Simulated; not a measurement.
# C4O8Cs4, PBE: a self-consistent calculation at fixed positions

Program: an electronic-structure code (development build), plane waves with its own PAW datasets. The cell is a known structure type with other elements put in, then strained and with its atoms displaced. It was generated, and needn't be a real material.

## Input

Lengths are in Å, energies in eV and positions fractional. Keys for the starting density, mixing and convergence are left out.

```yaml
crystal:
  lattice:
    - [11.551069, -0.055336, -0.06353]
    - [-0.030858, 6.469727, -0.004128]
    - [-0.020385, -0.002375, 3.706122]
  atoms:
    - { symbol: C, position: [0.440131, 0.066056, 0.994996] }
    - { symbol: C, position: [0.558179, 0.931853, 0.997138] }
    - { symbol: C, position: [0.939532, 0.434514, 0.99575] }
    - { symbol: C, position: [0.056295, 0.561247, 0.013952] }
    - { symbol: O, position: [0.449812, 0.266346, 0.016652] }
    - { symbol: O, position: [0.54819, 0.7441, 0.99594] }
    - { symbol: O, position: [0.95697, 0.245744, 0.99882] }
    - { symbol: O, position: [0.049511, 0.756163, 0.999229] }
    - { symbol: O, position: [0.345788, 0.977573, 0.004558] }
    - { symbol: O, position: [0.647635, 0.032159, 0.987459] }
    - { symbol: O, position: [0.842276, 0.538884, 0.004879] }
    - { symbol: O, position: [0.151534, 0.488693, 0.003299] }
    - { symbol: Cs, position: [0.350201, 0.603077, 0.494329] }
    - { symbol: Cs, position: [0.662037, 0.415222, 0.506468] }
    - { symbol: Cs, position: [0.847673, 0.923523, 0.484909] }
    - { symbol: Cs, position: [0.156998, 0.103625, 0.509713] }
kpoints:
  mp_grid: { grid: [2, 3, 5], shift: [0.0, 0.0, 0.0] }
magnetization:
  spin_polarized: false
scf:
  occupations: { method: fermi_dirac }
  lower_state_search: "off"
hamiltonian:
  pseudopotentials: { kind: paw }
  xc: pbe
basis:
  ecutwfc: 420
```

## Result

- Free energy: -28230.1054 eV per cell, -1764.3816 eV per atom (its zero depends on the PAW datasets)
- Energy extrapolated to zero smearing: -28230.1054 eV per cell
- Valence electrons: 100
- k-points at the start of the run: 16
- Spin: not polarised

Electrons near each atom are the smooth valence density's integral over a sphere (radii in Å: C 1.06, O 0.95, Cs 1.40). The spheres may overlap, only waves up to 11 Å⁻¹ are summed, and the values aren't ionic charges.

| Atom | Electrons |
|---|---|
| C 1 | 5.51 |
| C 2 | 5.91 |
| C 3 | 5.43 |
| C 4 | 5.83 |
| O 5 | 5.88 |
| O 6 | 6.02 |
| O 7 | 5.98 |
| O 8 | 5.95 |
| O 9 | 6.01 |
| O 10 | 6.03 |
| O 11 | 5.87 |
| O 12 | 6.06 |
| Cs 13 | 6.72 |
| Cs 14 | 6.72 |
| Cs 15 | 6.72 |
| Cs 16 | 6.72 |

Long-wave Fourier components of the smooth valence density, as the integral over the cell of the density times exp(-iG·r), in electrons:

| h k l | d, Å | Re | Im |
|---|---|---|---|
| 1 0 0 | 11.550 | -0.06 | -0.06 |
| 0 1 0 | 6.470 | -0.34 | 0.31 |
| 2 0 0 | 5.775 | 11.0 | 0.09 |
| 1 -1 0 | 5.668 | -10.7 | 0.02 |
| 1 1 0 | 5.622 | -10.6 | -0.71 |
| 2 -1 0 | 4.329 | -1.03 | 0.29 |
| 2 1 0 | 4.288 | 1.46 | 0.68 |
| 3 0 0 | 3.850 | 0.29 | -1.10 |
| 0 0 1 | 3.706 | 33.8 | -0.49 |
| 1 0 -1 | 3.540 | 0.27 | -0.13 |
| 1 0 1 | 3.518 | -0.57 | -0.55 |
| 3 -1 0 | 3.322 | 3.26 | 3.01 |
| 3 1 0 | 3.295 | 2.92 | 1.34 |
| 0 2 0 | 3.235 | 10.5 | -2.00 |

This state isn't known to be the ground state.
